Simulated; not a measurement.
# Cs2InAgCl5, r2SCAN: a self-consistent calculation at fixed positions

Program: an electronic-structure code (development build), plane waves with its own PAW datasets. The cell is a crystal's, with a point defect. It was generated, and needn't be a real material.

## Input

Lengths are in Å, energies in eV and positions fractional. Keys for the starting density, mixing and convergence are left out.

```yaml
crystal:
  lattice:
    - [0.021698, 5.05087, 5.041623]
    - [5.084729, 0.027855, 5.035466]
    - [5.054454, 5.014438, 0.05813]
  atoms:
    - { symbol: Cs, position: [0.234175, 0.26497, 0.262838] }
    - { symbol: Cs, position: [0.771319, 0.713449, 0.767289] }
    - { symbol: In, position: [0.96963, 0.987898, 0.028625] }
    - { symbol: Ag, position: [0.473128, 0.507477, 0.491057] }
    - { symbol: Cl, position: [0.776816, 0.242102, 0.196392] }
    - { symbol: Cl, position: [0.221108, 0.707967, 0.784561] }
    - { symbol: Cl, position: [0.778897, 0.213281, 0.769153] }
    - { symbol: Cl, position: [0.248443, 0.242612, 0.754116] }
    - { symbol: Cl, position: [0.761597, 0.74695, 0.256606] }
kpoints:
  mp_grid: { grid: [3, 3, 3], shift: [0.0, 0.0, 0.0] }
magnetization:
  spin_polarized: false
scf:
  occupations: { method: fermi_dirac }
  lower_state_search: "off"
hamiltonian:
  pseudopotentials: { kind: paw }
  xc: r2scan
total_charge: 2
basis:
  ecutwfc: 500
```

## Result

- Free energy: -30027.3139 eV per cell, -3336.3682 eV per atom (its zero depends on the PAW datasets)
- Energy extrapolated to zero smearing: -30027.2431 eV per cell
- Valence electrons: 83
- k-points at the start of the run: 14
- Spin: not polarised

Electrons near each atom are the smooth valence density's integral over a sphere (radii in Å: Cs 1.40, In 1.40, Ag 1.40, Cl 1.28). The spheres may overlap, only waves up to 11 Å⁻¹ are summed, and the values aren't ionic charges.

| Atom | Electrons |
|---|---|
| Cs 1 | 6.65 |
| Cs 2 | 6.66 |
| In 3 | 11.69 |
| Ag 4 | 17.73 |
| Cl 5 | 6.32 |
| Cl 6 | 6.14 |
| Cl 7 | 6.25 |
| Cl 8 | 6.14 |
| Cl 9 | 6.27 |

Long-wave Fourier components of the smooth valence density, as its integral over the cell times exp(-iG·r), in electrons:

| h k l | d, Å | Re | Im |
|---|---|---|---|
| 1 1 1 | 5.848 | -4.24 | 3.94 |
| 1 0 0 | 5.815 | -0.82 | 5.10 |
| 0 1 0 | 5.805 | -7.75 | -4.60 |
| 0 0 1 | 5.759 | -2.14 | 3.34 |
| 0 1 1 | 5.059 | 20.2 | -2.38 |
| 1 0 1 | 5.018 | 30.9 | 6.69 |
| 1 1 0 | 5.009 | 18.7 | 6.03 |
| 1 2 1 | 3.578 | 17.8 | 0.86 |
| 2 1 1 | 3.568 | 24.8 | 10.3 |
| 1 -1 0 | 3.566 | 25.9 | 5.93 |
| 1 1 2 | 3.559 | 26.3 | -0.66 |
| 1 0 -1 | 3.541 | 17.6 | 5.48 |
| 0 1 -1 | 3.523 | 25.0 | 0.65 |
| 1 2 2 | 3.056 | -6.72 | 0.65 |

This state isn't known to be the ground state.
